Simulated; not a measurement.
# Si2Mo6, r2SCAN: a self-consistent calculation at fixed positions

Program: an electronic-structure code (development build), plane waves with its own PAW datasets. The cell is a known structure type with other elements put in, at an estimated volume. It was generated, and needn't be a real material.

## Input

Lengths are in Å, energies in eV and positions fractional. Keys for the starting density, mixing and convergence are left out.

```yaml
crystal:
  lattice:
    - [4.853948, 0.0, 0.0]
    - [0.0, 4.853948, 0.0]
    - [0.0, 0.0, 4.853948]
  atoms:
    - { symbol: Si, position: [0.0, 0.0, 0.0] }
    - { symbol: Si, position: [0.5, 0.5, 0.5] }
    - { symbol: Mo, position: [0.25, 0.0, 0.5] }
    - { symbol: Mo, position: [0.5, 0.75, 0.0] }
    - { symbol: Mo, position: [0.75, 0.0, 0.5] }
    - { symbol: Mo, position: [0.5, 0.25, 0.0] }
    - { symbol: Mo, position: [0.0, 0.5, 0.75] }
    - { symbol: Mo, position: [0.0, 0.5, 0.25] }
kpoints:
  mp_grid: { grid: [4, 4, 4], shift: [0.0, 0.0, 0.0] }
magnetization:
  spin_polarized: false
scf:
  occupations: { method: gaussian, width: 0.2079 }
  lower_state_search: "off"
hamiltonian:
  pseudopotentials: { kind: paw }
  xc: r2scan
basis:
  ecutwfc: 500
```

## Result

- Free energy: -31086.2414 eV per cell, -3885.7802 eV per atom (its zero depends on the PAW datasets)
- Energy extrapolated to zero smearing: -31086.1935 eV per cell
- Valence electrons: 92
- k-points at the start of the run: 10
- Spin: not polarised

Electrons near each atom are the smooth valence density's integral over a sphere (radii in Å: Si 1.40, Mo 1.40). The spheres may overlap, only waves up to 11 Å⁻¹ are summed, and the values aren't ionic charges.

| Atom | Electrons |
|---|---|
| Si 1 | 3.83 |
| Si 2 | 3.83 |
| Mo 3 | 13.07 |
| Mo 4 | 13.07 |
| Mo 5 | 13.07 |
| Mo 6 | 13.07 |
| Mo 7 | 13.07 |
| Mo 8 | 13.07 |

Long-wave Fourier components of the smooth valence density, as its integral over the cell times exp(-iG·r), in electrons:

| h k l | d, Å | Re | Im |
|---|---|---|---|
| 0 1 1 | 3.432 | -14.6 | 0.00 |
| 0 1 -1 | 3.432 | -14.6 | 0.00 |
| 1 0 1 | 3.432 | -14.6 | 0.00 |
| 1 0 -1 | 3.432 | -14.6 | 0.00 |
| 1 1 0 | 3.432 | -14.6 | 0.00 |
| 1 -1 0 | 3.432 | -14.6 | 0.00 |
| 0 0 2 | 2.427 | 12.9 | 0.00 |
| 0 2 0 | 2.427 | 12.9 | 0.00 |
| 2 0 0 | 2.427 | 12.9 | 0.00 |
| 0 1 2 | 2.171 | 19.9 | 0.00 |
| 0 1 -2 | 2.171 | 19.9 | 0.00 |
| 0 2 1 | 2.171 | -19.9 | 0.00 |
| 0 2 -1 | 2.171 | -19.9 | 0.00 |
| 1 0 2 | 2.171 | -19.9 | 0.00 |

This state isn't known to be the ground state.
